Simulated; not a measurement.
# MnTaSr2O6, r2SCAN +U: a self-consistent calculation at fixed positions

Program: an electronic-structure code (development build), plane waves with its own PAW datasets. The cell is a known structure type with other elements put in, at an estimated volume. It was generated, and needn't be a real material.

## Input

Lengths are in Å, energies in eV and positions fractional. Keys for the starting density, mixing and convergence are left out.

```yaml
crystal:
  lattice:
    - [0.0, 3.99528176, 3.99528176]
    - [3.99528176, 0.0, 3.99528176]
    - [3.99528176, 3.99528176, 0.0]
  atoms:
    - { symbol: Mn, position: [0.0, 0.0, 0.0], spin: 4.0 }
    - { symbol: Ta, position: [0.5, 0.5, 0.5] }
    - { symbol: Sr, position: [0.25, 0.25, 0.25] }
    - { symbol: Sr, position: [0.75, 0.75, 0.75] }
    - { symbol: O, position: [0.749043762, 0.250956238, 0.250956238] }
    - { symbol: O, position: [0.250956238, 0.749043762, 0.749043762] }
    - { symbol: O, position: [0.250956238, 0.749043762, 0.250956238] }
    - { symbol: O, position: [0.749043762, 0.250956238, 0.749043762] }
    - { symbol: O, position: [0.250956238, 0.250956238, 0.749043762] }
    - { symbol: O, position: [0.749043762, 0.749043762, 0.250956238] }
kpoints:
  mp_grid: { grid: [4, 4, 4], shift: [0.0, 0.0, 0.0] }
magnetization:
  spin_polarized: true
scf:
  occupations: { method: gaussian, width: 0.0456 }
hamiltonian:
  pseudopotentials: { kind: paw }
  xc: r2scan
  hubbard:
    projectors: all-electron-ortho-atomic
    sites: [{ species: Mn, l: d, u_eff: 3.15 }]
basis:
  ecutwfc: 500
```

## Result

- Free energy: -24383.2199 eV per cell, -2438.3220 eV per atom (its zero depends on the PAW datasets)
- Energy extrapolated to zero smearing: -24383.2191 eV per cell
- Valence electrons: 84
- k-points at the start of the run: 36 (the crystal's symmetry wasn't imposed)
- Spin: collinear
- Total spin moment of the cell: about 4.0 μB

Electrons near each atom are the smooth valence density's integral over a sphere (radii in Å: Mn 1.40, Ta 1.40, Sr 1.40, O 0.95). The spheres may overlap, only waves up to 11 Å⁻¹ are summed, and the values aren't ionic charges. The spin moments are the program's own, from other spheres that don't overlap.

| Atom | Electrons | Spin moment, μB |
|---|---|---|
| Mn 1 | 14.85 | 3.53 |
| Ta 2 | 11.89 | 0.02 |
| Sr 3 | 8.00 | 0.00 |
| Sr 4 | 8.00 | 0.00 |
| O 5 | 5.78 | -0.01 |
| O 6 | 5.78 | -0.01 |
| O 7 | 5.78 | 0.02 |
| O 8 | 5.78 | 0.02 |
| O 9 | 5.77 | -0.05 |
| O 10 | 5.77 | -0.05 |

Eigenvalues of the Hubbard occupation matrices (spin up; spin down):

- Mn 1 3d: 0.54 0.93 0.99 0.99 0.99; 0.06 0.06 0.06 0.16 0.18

Long-wave Fourier components of the smooth valence density, as its integral over the cell times exp(-iG·r), in electrons:

| h k l | d, Å | Re | Im |
|---|---|---|---|
| 0 0 1 | 4.613 | 2.97 | 0.00 |
| 0 1 0 | 4.613 | 2.97 | 0.00 |
| 1 0 0 | 4.613 | 2.97 | 0.00 |
| 1 1 1 | 4.613 | 2.97 | 0.00 |
| 0 1 1 | 3.995 | 18.2 | 0.00 |
| 1 0 1 | 3.995 | 18.2 | 0.00 |
| 1 1 0 | 3.995 | 18.3 | 0.00 |
| 0 1 -1 | 2.825 | 15.6 | 0.00 |
| 1 0 -1 | 2.825 | 15.7 | 0.00 |
| 1 1 2 | 2.825 | 15.6 | 0.00 |
| 1 2 1 | 2.825 | 15.7 | 0.00 |
| 1 -1 0 | 2.825 | 15.6 | 0.00 |
| 2 1 1 | 2.825 | 15.6 | 0.00 |
| 1 1 -1 | 2.409 | 4.08 | 0.00 |

This state isn't known to be the ground state.
